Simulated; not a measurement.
# Ca8Ga8Pt8, a composed functional: a self-consistent calculation at fixed positions

Program: an electronic-structure code (development build), plane waves with its own PAW datasets. The cell is disordered. It was generated, and needn't be a real material.

## Input

Lengths are in Å, energies in eV and positions fractional. Keys for the starting density, mixing and convergence are left out.

```yaml
crystal:
  lattice:
    - [9.572388, -0.707392, 0.460756]
    - [2.21911, 7.754337, -0.36005]
    - [-0.490485, 0.691695, 6.693945]
  atoms:
    - { symbol: Ca, position: [0.06987, 0.538895, 0.782633] }
    - { symbol: Ca, position: [0.741916, 0.537773, 0.368035] }
    - { symbol: Ca, position: [0.261858, 0.185282, 0.822594] }
    - { symbol: Ca, position: [0.038693, 0.331599, 0.359074] }
    - { symbol: Ca, position: [0.697958, 0.45387, 0.820369] }
    - { symbol: Ca, position: [0.879887, 0.758537, 0.077502] }
    - { symbol: Ca, position: [0.493601, 0.28004, 0.559741] }
    - { symbol: Ca, position: [0.211103, 0.686772, 0.179566] }
    - { symbol: Ga, position: [0.973612, 0.021069, 0.270499] }
    - { symbol: Ga, position: [0.099399, 0.930167, 0.856467] }
    - { symbol: Ga, position: [0.42617, 0.426182, 0.930122] }
    - { symbol: Ga, position: [0.593549, 0.852585, 0.21437] }
    - { symbol: Ga, position: [0.779023, 0.750363, 0.682984] }
    - { symbol: Ga, position: [0.483135, 0.630523, 0.517893] }
    - { symbol: Ga, position: [0.000244, 0.759529, 0.462697] }
    - { symbol: Ga, position: [0.756816, 0.167292, 0.408555] }
    - { symbol: Pt, position: [0.794868, 0.115461, 0.986586] }
    - { symbol: Pt, position: [0.325281, 0.723885, 0.793637] }
    - { symbol: Pt, position: [0.958494, 0.219537, 0.732472] }
    - { symbol: Pt, position: [0.551832, 0.171685, 0.154217] }
    - { symbol: Pt, position: [0.58938, 0.969004, 0.848373] }
    - { symbol: Pt, position: [0.223459, 0.036734, 0.198607] }
    - { symbol: Pt, position: [0.406283, 0.951293, 0.547626] }
    - { symbol: Pt, position: [0.301226, 0.329175, 0.218291] }
kpoints:
  mp_grid: { grid: [2, 3, 3], shift: [0.5, 0.0, 0.0] }
magnetization:
  spin_polarized: false
scf:
  occupations: { method: fermi_dirac }
  lower_state_search: "off"
hamiltonian:
  pseudopotentials: { kind: paw }
  xc: { exchange: { rpbe: 0.16, b88: 0.84 }, correlation: lyp }
basis:
  ecutwfc: 420
```

## Result

- Free energy: -145283.0239 eV per cell, -6053.4593 eV per atom (its zero depends on the PAW datasets)
- Energy extrapolated to zero smearing: -145282.7968 eV per cell
- Valence electrons: 328
- k-points at the start of the run: 9
- Spin: not polarised

Electrons near each atom are the smooth valence density's integral over a sphere (radii in Å: Ca 1.40, Ga 1.40, Pt 1.40). The spheres may overlap, only waves up to 11 Å⁻¹ are summed, and the values aren't ionic charges.

| Atom | Electrons |
|---|---|
| Ca 1 | 8.59 |
| Ca 2 | 8.69 |
| Ca 3 | 8.67 |
| Ca 4 | 8.66 |
| Ca 5 | 8.63 |
| Ca 6 | 8.72 |
| Ca 7 | 8.69 |
| Ca 8 | 8.65 |
| Ga 9 | 12.40 |
| Ga 10 | 12.11 |
| Ga 11 | 12.29 |
| Ga 12 | 11.99 |
| Ga 13 | 12.10 |
| Ga 14 | 12.17 |
| Ga 15 | 12.16 |
| Ga 16 | 12.07 |
| Pt 17 | 17.12 |
| Pt 18 | 17.06 |
| Pt 19 | 17.05 |
| Pt 20 | 17.20 |
| Pt 21 | 17.05 |
| Pt 22 | 17.04 |
| Pt 23 | 16.99 |
| Pt 24 | 17.19 |

Long-wave Fourier components of the smooth valence density, as the integral over the cell of the density times exp(-iG·r), in electrons:

| h k l | d, Å | Re | Im |
|---|---|---|---|
| 1 0 0 | 9.406 | -17.2 | -3.39 |
| 0 1 0 | 7.902 | 48.0 | -11.2 |
| 1 1 0 | 6.761 | 9.63 | 10.6 |
| 0 0 1 | 6.738 | 12.3 | 2.74 |
| 1 0 -1 | 5.585 | 3.50 | -3.63 |
| 1 -1 0 | 5.525 | -0.23 | 6.89 |
| 1 0 1 | 5.377 | -7.80 | -7.31 |
| 0 1 1 | 5.236 | -5.62 | -30.6 |
| 0 1 -1 | 5.025 | 38.4 | -2.71 |
| 1 1 1 | 4.789 | 28.7 | 40.5 |
| 1 1 -1 | 4.757 | -13.0 | 20.9 |
| 2 0 0 | 4.703 | 6.99 | 12.2 |
| 2 1 0 | 4.457 | 9.48 | -12.9 |
| 1 -1 -1 | 4.387 | 21.4 | 23.9 |

This state isn't known to be the ground state.
